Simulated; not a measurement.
# F6Rb3Y, a composed functional: a self-consistent calculation at fixed positions

Program: an electronic-structure code (development build), plane waves with its own PAW datasets. The cell is strained, with displaced atoms. It was generated, and needn't be a real material.

## Input

Lengths are in Å, energies in eV and positions fractional. Keys for the starting density, mixing and convergence are left out.

```yaml
crystal:
  lattice:
    - [0.00397, 6.526263, -0.022965]
    - [6.542883, 0.00397, -0.01349]
    - [3.283106, 3.281595, -4.70573]
  atoms:
    - { symbol: F, position: [0.224126, 0.235143, 0.580002] }
    - { symbol: F, position: [0.729583, 0.755914, 0.489125] }
    - { symbol: Rb, position: [0.736752, 0.236105, 0.516623] }
    - { symbol: Rb, position: [0.242859, 0.732425, 0.513951] }
    - { symbol: Rb, position: [0.469478, 0.507161, 0.996739] }
    - { symbol: F, position: [0.988468, 0.318133, 0.004795] }
    - { symbol: F, position: [0.280913, 0.017674, 0.01355] }
    - { symbol: F, position: [0.009346, 0.704983, 0.969571] }
    - { symbol: F, position: [0.687648, 0.960976, 0.039147] }
    - { symbol: "Y", position: [0.991478, 0.016341, 0.009675] }
kpoints:
  mp_grid: { grid: [2, 2, 2], shift: [0, 0, 0] }
magnetization:
  spin_polarized: false
scf:
  occupations: { method: fermi_dirac }
hamiltonian:
  pseudopotentials: { kind: paw }
  xc:
    exchange: hjs_pbesol
    correlation: pbesol
    exx: { coeff: 0.195, omega: 0.219 }
basis:
  ecutwfc: 420
```

## Result

The hybrid ran on the mesh above. Its free energy and density were then corrected to a 4×4×4 mesh, by adding the change that a PBEsol run showed between the two meshes.

- Free energy: -18325.4007 eV per cell, -1832.5401 eV per atom (its zero depends on the PAW datasets)
- Valence electrons: 80
- k-points at the start of the run: 8
- Spin: not polarised

Electrons near each atom are the smooth valence density's integral over a sphere (radii in Å: F 0.96, Rb 1.40, Y 1.40). The spheres may overlap, only waves up to 11 Å⁻¹ are summed, and the values aren't ionic charges.

| Atom | Electrons |
|---|---|
| F 1 | 6.77 |
| F 2 | 6.74 |
| Rb 3 | 7.47 |
| Rb 4 | 7.51 |
| Rb 5 | 7.49 |
| F 6 | 6.81 |
| F 7 | 6.83 |
| F 8 | 6.75 |
| F 9 | 6.83 |
| Y 10 | 9.97 |

Long-wave Fourier components of the smooth valence density, as its integral over the cell times exp(-iG·r), in electrons:

| h k l | d, Å | Re | Im |
|---|---|---|---|
| 0 1 1 | 5.376 | 11.8 | -3.07 |
| 1 0 1 | 5.374 | 15.9 | -0.33 |
| 0 1 0 | 5.355 | 10.6 | 0.81 |
| 1 0 0 | 5.338 | 11.1 | -1.14 |
| 0 0 1 | 4.687 | 15.0 | 2.46 |
| 1 1 1 | 4.623 | 3.88 | -1.22 |
| 1 -1 0 | 4.618 | 7.20 | 4.09 |
| 1 1 2 | 3.305 | 0.55 | 2.35 |
| 1 -1 1 | 3.293 | 4.73 | 1.09 |
| 1 -1 -1 | 3.286 | 0.69 | -1.35 |
| 1 1 0 | 3.279 | -0.39 | -0.72 |
| 0 2 1 | 3.271 | 34.3 | -2.63 |
| 2 0 1 | 3.263 | 32.1 | 4.00 |
| 1 0 2 | 2.826 | 4.95 | 2.49 |

This state isn't known to be the ground state.
